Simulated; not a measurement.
# Mn3Ru2IrAs3, PBE: a self-consistent calculation at fixed positions

Program: an electronic-structure code (development build), plane waves with its own PAW datasets. The cell is a crystal's, with a point defect. It was generated, and needn't be a real material.

## Input

Lengths are in Å, energies in eV and positions fractional. Keys for the starting density, mixing and convergence are left out.

```yaml
crystal:
  lattice:
    - [6.687636, 0.001411, 0.000792]
    - [-3.342596, 5.79201, -0.001985]
    - [0.000439, -0.001018, 3.707963]
  atoms:
    - { symbol: Mn, position: [0.582813, 0.98081, 0.501201] }
    - { symbol: Mn, position: [0.3878, 0.385823, 0.537389] }
    - { symbol: Mn, position: [0.972395, 0.583247, 0.513191] }
    - { symbol: Ru, position: [0.268416, 0.979225, 0.962663] }
    - { symbol: Ir, position: [0.747409, 0.703565, 0.019998] }
    - { symbol: Ru, position: [0.006238, 0.264552, 0.102756] }
    - { symbol: As, position: [0.056569, 0.062638, 0.514794] }
    - { symbol: As, position: [0.34093, 0.637277, 0.043712] }
    - { symbol: As, position: [0.698659, 0.357479, 0.043812] }
kpoints:
  mp_grid: { grid: [3, 3, 5], shift: [0.0, 0.0, 0.5] }
magnetization:
  spin_polarized: false
scf:
  occupations: { method: fermi_dirac, width: 0.0521 }
  lower_state_search: "off"
hamiltonian:
  pseudopotentials: { kind: paw }
  xc: pbe
basis:
  ecutwfc: 420
```

## Result

- Free energy: -49952.5480 eV per cell, -5550.2831 eV per atom (its zero depends on the PAW datasets)
- Energy extrapolated to zero smearing: -49952.4531 eV per cell
- Valence electrons: 139
- k-points at the start of the run: 23
- Spin: not polarised

Electrons near each atom are the smooth valence density's integral over a sphere (radii in Å: Mn 1.40, Ru 1.40, Ir 1.40, As 1.40). The spheres may overlap, only waves up to 11 Å⁻¹ are summed, and the values aren't ionic charges.

| Atom | Electrons |
|---|---|
| Mn 1 | 14.11 |
| Mn 2 | 14.57 |
| Mn 3 | 14.38 |
| Ru 4 | 15.07 |
| Ir 5 | 16.08 |
| Ru 6 | 15.49 |
| As 7 | 14.78 |
| As 8 | 14.35 |
| As 9 | 14.70 |

Long-wave Fourier components of the smooth valence density, as its integral over the cell times exp(-iG·r), in electrons:

| h k l | d, Å | Re | Im |
|---|---|---|---|
| 1 0 0 | 5.793 | 4.40 | -2.61 |
| 0 1 0 | 5.793 | -4.85 | -3.87 |
| 1 -1 0 | 5.791 | 4.56 | -2.28 |
| 0 0 1 | 3.708 | 7.77 | -7.05 |
| 1 1 0 | 3.345 | -2.29 | -15.0 |
| 2 -1 0 | 3.344 | 12.4 | -9.71 |
| 1 -2 0 | 3.344 | -2.73 | 6.05 |
| 0 1 -1 | 3.124 | -6.10 | 1.94 |
| 1 -1 1 | 3.123 | 3.70 | 0.62 |
| 1 0 -1 | 3.123 | -10.2 | 8.65 |
| 1 0 1 | 3.123 | 0.71 | 0.38 |
| 0 1 1 | 3.122 | -13.3 | 12.3 |
| 1 -1 -1 | 3.122 | -14.0 | -6.46 |
| 2 0 0 | 2.897 | 2.36 | 2.53 |

This state isn't known to be the ground state.
